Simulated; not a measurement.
# LaO6N3, PBE: a self-consistent calculation at fixed positions

Program: an electronic-structure code (development build), plane waves with its own PAW datasets. The cell is strained, with displaced atoms. It was generated, and needn't be a real material.

## Input

Lengths are in Å, energies in eV and positions fractional. Keys for the starting density, mixing and convergence are left out.

```yaml
crystal:
  lattice:
    - [5.313874, 3.113203, 1.349407]
    - [-5.314629, 3.089212, 1.406235]
    - [-0.021154, -6.190423, 1.350884]
  atoms:
    - { symbol: La, position: [0.297308, 0.285219, 0.278257] }
    - { symbol: O, position: [0.574255, 0.15618, 0.172519] }
    - { symbol: O, position: [0.157435, 0.565178, 0.15154] }
    - { symbol: O, position: [0.15246, 0.161623, 0.562926] }
    - { symbol: O, position: [0.567051, 0.828522, 0.826521] }
    - { symbol: O, position: [0.86494, 0.59831, 0.858082] }
    - { symbol: O, position: [0.869127, 0.868382, 0.610603] }
    - { symbol: "N", position: [0.392966, 0.864987, 0.860393] }
    - { symbol: "N", position: [0.886905, 0.438388, 0.889464] }
    - { symbol: "N", position: [0.907265, 0.920004, 0.456398] }
kpoints:
  mp_grid: { grid: [5, 5, 5], shift: [0.5, 0.0, 0.5] }
magnetization:
  spin_polarized: false
scf:
  occupations: { method: fermi_dirac }
  lower_state_search: "off"
hamiltonian:
  pseudopotentials: { kind: paw }
  xc: pbe
basis:
  ecutwfc: 420
```

## Result

- Free energy: -10799.7182 eV per cell, -1079.9718 eV per atom (its zero depends on the PAW datasets)
- Energy extrapolated to zero smearing: -10799.7108 eV per cell
- Valence electrons: 62
- k-points at the start of the run: 63
- Spin: not polarised

Electrons near each atom are the smooth valence density's integral over a sphere (radii in Å: La 1.40, O 0.95, N 1.02). The spheres may overlap, only waves up to 11 Å⁻¹ are summed, and the values aren't ionic charges.

| Atom | Electrons |
|---|---|
| La 1 | 8.12 |
| O 2 | 5.84 |
| O 3 | 6.00 |
| O 4 | 6.11 |
| O 5 | 5.88 |
| O 6 | 6.22 |
| O 7 | 6.04 |
| N 8 | 5.61 |
| N 9 | 6.45 |
| N 10 | 6.35 |

Long-wave Fourier components of the smooth valence density, as its integral over the cell times exp(-iG·r), in electrons:

| h k l | d, Å | Re | Im |
|---|---|---|---|
| 1 0 -1 | 5.362 | 4.70 | -1.95 |
| 0 1 -1 | 5.341 | 4.67 | 0.67 |
| 1 -1 0 | 5.314 | 4.03 | -0.18 |
| 0 1 0 | 3.767 | 3.39 | 2.31 |
| 0 0 1 | 3.748 | 2.71 | 3.57 |
| 1 0 0 | 3.744 | 4.43 | 0.40 |
| 1 1 -2 | 3.097 | -9.60 | 2.44 |
| 1 1 -1 | 3.086 | -21.1 | -0.45 |
| 2 -1 -1 | 3.081 | -9.97 | -4.70 |
| 1 -1 -1 | 3.080 | -19.1 | -1.95 |
| 1 -2 1 | 3.069 | -10.1 | 3.35 |
| 1 -1 1 | 3.046 | -19.8 | -0.36 |
| 2 0 -2 | 2.681 | 14.2 | -0.69 |
| 0 2 -1 | 2.674 | 11.1 | -3.93 |

This state isn't known to be the ground state.
